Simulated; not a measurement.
# PClBa2, a composed functional: a self-consistent calculation at fixed positions

Program: an electronic-structure code (development build), plane waves with its own PAW datasets. The cell is strained, with displaced atoms. It was generated, and needn't be a real material.

## Input

Lengths are in Å, energies in eV and positions fractional. Keys for the starting density, mixing and convergence are left out.

```yaml
crystal:
  lattice:
    - [2.366989, 4.055037, 0.042692]
    - [-2.288614, 4.009787, -0.003142]
    - [-2.239817, 1.358835, 7.617404]
  atoms:
    - { symbol: P, position: [0.561469, 0.993192, 0.475871] }
    - { symbol: Cl, position: [0.9087, 0.096266, 0.010788] }
    - { symbol: Ba, position: [0.112489, 0.572107, 0.684007] }
    - { symbol: Ba, position: [0.716178, 0.527158, 0.238306] }
kpoints:
  mp_grid: { grid: [5, 5, 3], shift: [0.5, 0.5, 0.0] }
magnetization:
  spin_polarized: false
scf:
  occupations: { method: cold, width: 0.1179 }
  lower_state_search: "off"
hamiltonian:
  pseudopotentials: { kind: paw }
  xc: { exchange: { pbe: 0.68, rpw86: 0.32 }, correlation: vwn5 }
basis:
  ecutwfc: 420
```

## Result

- Free energy: -13948.8390 eV per cell, -3487.2098 eV per atom (its zero depends on the PAW datasets)
- Energy extrapolated to zero smearing: -13948.8390 eV per cell
- Valence electrons: 32
- k-points at the start of the run: 38
- Spin: not polarised

Electrons near each atom are the smooth valence density's integral over a sphere (radii in Å: P 1.39, Cl 1.28, Ba 1.40). The spheres may overlap, only waves up to 11 Å⁻¹ are summed, and the values aren't ionic charges.

| Atom | Electrons |
|---|---|
| P 1 | 4.65 |
| Cl 2 | 6.27 |
| Ba 3 | 7.48 |
| Ba 4 | 7.40 |

Long-wave Fourier components of the smooth valence density, as its integral over the cell times exp(-iG·r), in electrons:

| h k l | d, Å | Re | Im |
|---|---|---|---|
| 0 0 1 | 7.632 | -0.95 | -1.80 |
| 1 0 0 | 4.018 | 4.00 | 5.62 |
| 1 1 0 | 3.964 | 0.04 | 0.54 |
| 0 1 1 | 3.930 | 1.04 | -3.70 |
| 0 0 2 | 3.816 | -0.82 | -4.16 |
| 1 1 1 | 3.814 | -0.71 | -5.25 |
| 1 0 -1 | 3.805 | -3.03 | -1.50 |
| 0 1 0 | 3.788 | -2.49 | 0.40 |
| 1 0 1 | 3.349 | 11.2 | 6.46 |
| 1 1 -1 | 3.281 | 14.2 | -1.14 |
| 0 1 2 | 3.259 | 12.9 | -0.55 |
| 1 1 2 | 3.040 | 4.35 | 1.74 |
| 0 1 -1 | 3.030 | 2.99 | -2.80 |
| 1 0 -2 | 3.008 | 1.34 | 3.58 |

This state isn't known to be the ground state.
